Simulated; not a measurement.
# WFeBa2O6, PBE: a self-consistent calculation at fixed positions

Program: an electronic-structure code (development build), plane waves with its own PAW datasets. The cell is strained, with displaced atoms. It was generated, and needn't be a real material.

## Input

Lengths are in Å, energies in eV and positions fractional. Keys for the starting density, mixing and convergence are left out.

```yaml
crystal:
  lattice:
    - [-2.884999, 2.931219, 4.067524]
    - [2.937856, -2.787627, 4.003259]
    - [2.878128, 2.780756, -3.965822]
  atoms:
    - { symbol: W, position: [0.991631, 0.985847, 0.974712] }
    - { symbol: Fe, position: [0.45684, 0.502136, 0.983586] }
    - { symbol: Ba, position: [0.753643, 0.289002, 0.50912] }
    - { symbol: Ba, position: [0.256391, 0.75469, 0.501654] }
    - { symbol: O, position: [0.279089, 0.231771, 0.478672] }
    - { symbol: O, position: [0.267135, 0.761687, 0.025877] }
    - { symbol: O, position: [0.787751, 0.744017, 0.520484] }
    - { symbol: O, position: [0.769607, 0.231054, 0.987322] }
    - { symbol: O, position: [0.259061, 0.24691, 0.009271] }
    - { symbol: O, position: [0.763625, 0.821135, 0.060522] }
kpoints:
  mp_grid: { grid: [4, 4, 5], shift: [0.5, 0.5, 0.5] }
magnetization:
  spin_polarized: false
scf:
  occupations: { method: fermi_dirac }
  lower_state_search: "off"
hamiltonian:
  pseudopotentials: { kind: paw }
  xc: pbe
basis:
  ecutwfc: 420
```

## Result

- Free energy: -30175.5841 eV per cell, -3017.5584 eV per atom (its zero depends on the PAW datasets)
- Energy extrapolated to zero smearing: -30175.5395 eV per cell
- Valence electrons: 86
- k-points at the start of the run: 40
- Spin: not polarised

Electrons near each atom are the smooth valence density's integral over a sphere (radii in Å: W 1.40, Fe 1.40, Ba 1.40, O 0.95). The spheres may overlap, only waves up to 11 Å⁻¹ are summed, and the values aren't ionic charges.

| Atom | Electrons |
|---|---|
| W 1 | 13.22 |
| Fe 2 | 15.92 |
| Ba 3 | 7.45 |
| Ba 4 | 7.42 |
| O 5 | 5.67 |
| O 6 | 5.73 |
| O 7 | 5.75 |
| O 8 | 5.70 |
| O 9 | 5.71 |
| O 10 | 5.67 |

Long-wave Fourier components of the smooth valence density, as its integral over the cell times exp(-iG·r), in electrons:

| h k l | d, Å | Re | Im |
|---|---|---|---|
| 0 1 0 | 4.747 | -0.84 | 0.71 |
| 1 0 0 | 4.740 | -2.48 | -3.24 |
| 1 0 -1 | 4.689 | -1.96 | -3.86 |
| 0 1 -1 | 4.584 | -0.88 | 0.91 |
| 1 -1 0 | 4.080 | 21.0 | 2.14 |
| 0 0 1 | 4.069 | 21.4 | 0.51 |
| 1 1 -1 | 4.033 | 21.8 | 2.01 |
| 1 1 0 | 2.915 | 15.8 | 5.57 |
| 1 -1 -1 | 2.908 | 14.8 | 7.84 |
| 2 0 -1 | 2.892 | 14.0 | 1.60 |
| 1 -1 1 | 2.855 | 14.9 | 8.82 |
| 0 2 -1 | 2.845 | 15.4 | -0.52 |
| 1 1 -2 | 2.816 | 15.1 | -1.45 |
| 0 1 1 | 2.485 | -0.97 | -0.97 |

This state isn't known to be the ground state.
